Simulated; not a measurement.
# CsS2, a composed functional: a self-consistent calculation at fixed positions

Program: an electronic-structure code (development build), plane waves with its own PAW datasets. The cell is a crystal's, with a point defect. It was generated, and needn't be a real material.

## Input

Lengths are in Å, energies in eV and positions fractional. Keys for the starting density, mixing and convergence are left out.

```yaml
crystal:
  lattice:
    - [2.034291, 3.501739, -0.045266]
    - [-2.018676, 3.492723, 0.006697]
    - [-2.125019, 1.117891, 7.997259]
  atoms:
    - { symbol: Cs, position: [0.053292, 0.877538, 0.039455] }
    - { symbol: S, position: [0.177002, 0.604201, 0.656583] }
    - { symbol: S, position: [0.787117, 0.422054, 0.323739] }
kpoints:
  mp_grid: { grid: [5, 5, 3], shift: [0.0, 0.0, 0.5] }
magnetization:
  spin_polarized: false
scf:
  occupations: { method: fermi_dirac }
  lower_state_search: "off"
hamiltonian:
  pseudopotentials: { kind: paw }
  xc: { exchange: r2scan, correlation: pbesol }
basis:
  ecutwfc: 500
```

## Result

- Free energy: -7510.3363 eV per cell, -2503.4454 eV per atom (its zero depends on the PAW datasets)
- Energy extrapolated to zero smearing: -7510.2018 eV per cell
- Valence electrons: 21
- k-points at the start of the run: 38
- Spin: not polarised

Electrons near each atom are the smooth valence density's integral over a sphere (radii in Å: Cs 1.40, S 1.32). The spheres may overlap, only waves up to 11 Å⁻¹ are summed, and the values aren't ionic charges.

| Atom | Electrons |
|---|---|
| Cs 1 | 6.71 |
| S 2 | 4.77 |
| S 3 | 4.92 |

Long-wave Fourier components of the smooth valence density, as its integral over the cell times exp(-iG·r), in electrons:

| h k l | d, Å | Re | Im |
|---|---|---|---|
| 0 0 1 | 7.975 | 1.68 | -2.18 |
| 0 0 2 | 3.988 | 0.21 | -2.59 |
| 0 1 1 | 3.471 | 3.01 | 1.99 |
| 1 1 0 | 3.466 | 4.89 | 1.60 |
| 1 0 0 | 3.462 | 5.72 | -0.96 |
| 1 0 -1 | 3.396 | -2.23 | -0.64 |
| 1 1 1 | 3.347 | -2.11 | 0.17 |
| 0 1 0 | 3.344 | -2.47 | 2.93 |
| 0 1 2 | 3.043 | 7.53 | 1.04 |
| 1 1 -1 | 3.033 | 6.24 | 1.81 |
| 1 0 1 | 2.993 | 5.80 | -1.07 |
| 1 0 -2 | 2.869 | 5.51 | 0.33 |
| 1 1 2 | 2.809 | 5.64 | 0.39 |
| 0 1 -1 | 2.803 | 5.25 | 1.55 |

This state isn't known to be the ground state.
